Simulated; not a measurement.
# O6Cr2, r2SCAN: a self-consistent calculation at fixed positions

Program: an electronic-structure code (development build), plane waves with its own PAW datasets. The cell is strained, with displaced atoms. It was generated, and needn't be a real material.

## Input

Lengths are in Å, energies in eV and positions fractional. Keys for the starting density, mixing and convergence are left out.

```yaml
crystal:
  lattice:
    - [2.36326699, 4.24087879, 0.01104033]
    - [2.3872972, -4.25432751, 0.00013863]
    - [-0.01340588, -0.00731663, -5.68195404]
  atoms:
    - { symbol: O, position: [0.13225636, 0.45308124, 0.74897946] }
    - { symbol: O, position: [0.45998156, 0.14282739, 0.25164934] }
    - { symbol: Cr, position: [0.90531697, 0.09614269, 0.75661306] }
    - { symbol: Cr, position: [0.10271406, 0.90954623, 0.24661147] }
    - { symbol: O, position: [0.87599334, 0.87363854, 0.99307033] }
    - { symbol: O, position: [0.86500388, 0.87930088, 0.50804135] }
    - { symbol: O, position: [0.65531299, 0.21478916, 0.74645371] }
    - { symbol: O, position: [0.20825591, 0.65028291, 0.24277116] }
kpoints:
  mp_grid: { grid: [4, 4, 3], shift: [0.5, 0.5, 0.5] }
magnetization:
  spin_polarized: false
scf:
  occupations: { method: methfessel_paxton, width: 0.2104 }
  lower_state_search: "off"
hamiltonian:
  pseudopotentials: { kind: paw }
  xc: r2scan
basis:
  ecutwfc: 500
```

## Result

- Free energy: -10170.6491 eV per cell, -1271.3311 eV per atom (its zero depends on the PAW datasets)
- Energy extrapolated to zero smearing: -10170.6491 eV per cell
- Valence electrons: 64
- k-points at the start of the run: 24
- Spin: not polarised

Electrons near each atom are the smooth valence density's integral over a sphere (radii in Å: O 0.95, Cr 1.40). The spheres may overlap, only waves up to 11 Å⁻¹ are summed, and the values aren't ionic charges.

| Atom | Electrons |
|---|---|
| O 1 | 5.83 |
| O 2 | 5.81 |
| Cr 3 | 17.27 |
| Cr 4 | 16.64 |
| O 5 | 5.81 |
| O 6 | 5.74 |
| O 7 | 5.68 |
| O 8 | 5.66 |

Long-wave Fourier components of the smooth valence density, as the integral over the cell of the density times exp(-iG·r), in electrons:

| h k l | d, Å | Re | Im |
|---|---|---|---|
| 0 0 1 | 5.682 | 0.77 | 0.59 |
| 1 -1 0 | 4.247 | 4.07 | 0.25 |
| 0 1 0 | 4.156 | 21.7 | 0.58 |
| 1 0 0 | 4.136 | 21.5 | 1.33 |
| 1 -1 -1 | 3.406 | 23.7 | -0.69 |
| 1 -1 1 | 3.398 | -23.3 | 0.29 |
| 0 1 -1 | 3.359 | -16.4 | 3.84 |
| 1 0 -1 | 3.353 | 18.7 | -4.82 |
| 0 1 1 | 3.350 | 16.8 | -3.17 |
| 1 0 1 | 3.336 | -16.9 | 4.04 |
| 0 0 2 | 2.841 | -26.0 | -0.26 |
| 1 -2 0 | 2.438 | 7.89 | -13.7 |
| 2 -1 0 | 2.426 | 6.30 | 14.4 |
| 1 1 0 | 2.375 | 14.0 | 16.2 |

This state isn't known to be the ground state. Spin polarisation was switched off, and a magnetic state may lie much lower.
